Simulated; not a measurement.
# Se8Co4, PBE: a self-consistent calculation at fixed positions

Program: an electronic-structure code (development build), plane waves with its own PAW datasets. The cell is a known structure type with other elements put in, then strained and with its atoms displaced. It was generated, and needn't be a real material.

## Input

Lengths are in Å, energies in eV and positions fractional. Keys for the starting density, mixing and convergence are left out.

```yaml
crystal:
  lattice:
    - [12.518869, -0.030603, -0.116132]
    - [-0.009212, 3.730927, -0.029118]
    - [-0.047509, -0.039573, 5.084031]
  atoms:
    - { symbol: Se, position: [0.304222, 0.257451, 0.179282] }
    - { symbol: Se, position: [0.191467, 0.724697, 0.68919] }
    - { symbol: Se, position: [0.804108, 0.24092, 0.304347] }
    - { symbol: Se, position: [0.687845, 0.758107, 0.778302] }
    - { symbol: Co, position: [0.136336, 0.240926, 0.967477] }
    - { symbol: Co, position: [0.368477, 0.745317, 0.48618] }
    - { symbol: Co, position: [0.639801, 0.252006, 0.54592] }
    - { symbol: Co, position: [0.86951, 0.763803, 0.021673] }
    - { symbol: Se, position: [0.948982, 0.253269, 0.763846] }
    - { symbol: Se, position: [0.553241, 0.73134, 0.256832] }
    - { symbol: Se, position: [0.458701, 0.24857, 0.747324] }
    - { symbol: Se, position: [0.054661, 0.788319, 0.234151] }
kpoints:
  mp_grid: { grid: [2, 5, 4], shift: [0.5, 0.5, 0.5] }
magnetization:
  spin_polarized: false
scf:
  occupations: { method: fermi_dirac }
  lower_state_search: "off"
hamiltonian:
  pseudopotentials: { kind: paw }
  xc: pbe
basis:
  ecutwfc: 420
```

## Result

- Free energy: -64259.3911 eV per cell, -5354.9493 eV per atom (its zero depends on the PAW datasets)
- Energy extrapolated to zero smearing: -64259.2458 eV per cell
- Valence electrons: 196
- k-points at the start of the run: 20
- Spin: not polarised

Electrons near each atom are the smooth valence density's integral over a sphere (radii in Å: Se 1.40, Co 1.39). The spheres may overlap, only waves up to 11 Å⁻¹ are summed, and the values aren't ionic charges.

| Atom | Electrons |
|---|---|
| Se 1 | 14.92 |
| Se 2 | 14.92 |
| Se 3 | 14.90 |
| Se 4 | 15.03 |
| Co 5 | 16.76 |
| Co 6 | 16.53 |
| Co 7 | 16.90 |
| Co 8 | 16.60 |
| Se 9 | 14.88 |
| Se 10 | 14.82 |
| Se 11 | 14.85 |
| Se 12 | 14.87 |

Long-wave Fourier components of the smooth valence density, as the integral over the cell of the density times exp(-iG·r), in electrons:

| h k l | d, Å | Re | Im |
|---|---|---|---|
| 1 0 0 | 12.517 | -0.30 | 0.81 |
| 2 0 0 | 6.259 | -4.30 | -3.62 |
| 0 0 1 | 5.083 | 0.59 | 4.93 |
| 1 0 -1 | 4.740 | 37.1 | -1.21 |
| 1 0 1 | 4.679 | 34.2 | -5.45 |
| 3 0 0 | 4.172 | -1.05 | 1.52 |
| 2 0 -1 | 3.982 | -8.67 | 0.88 |
| 2 0 1 | 3.910 | 14.4 | 3.04 |
| 0 1 0 | 3.731 | 1.57 | -0.64 |
| 1 -1 0 | 3.580 | 3.89 | 2.94 |
| 1 1 0 | 3.570 | 5.85 | 1.87 |
| 3 0 -1 | 3.255 | -25.4 | 3.13 |
| 2 -1 0 | 3.212 | -2.66 | -1.92 |
| 2 1 0 | 3.197 | 5.91 | 2.04 |

This state isn't known to be the ground state. Spin polarisation was switched off, and a magnetic state may lie much lower.
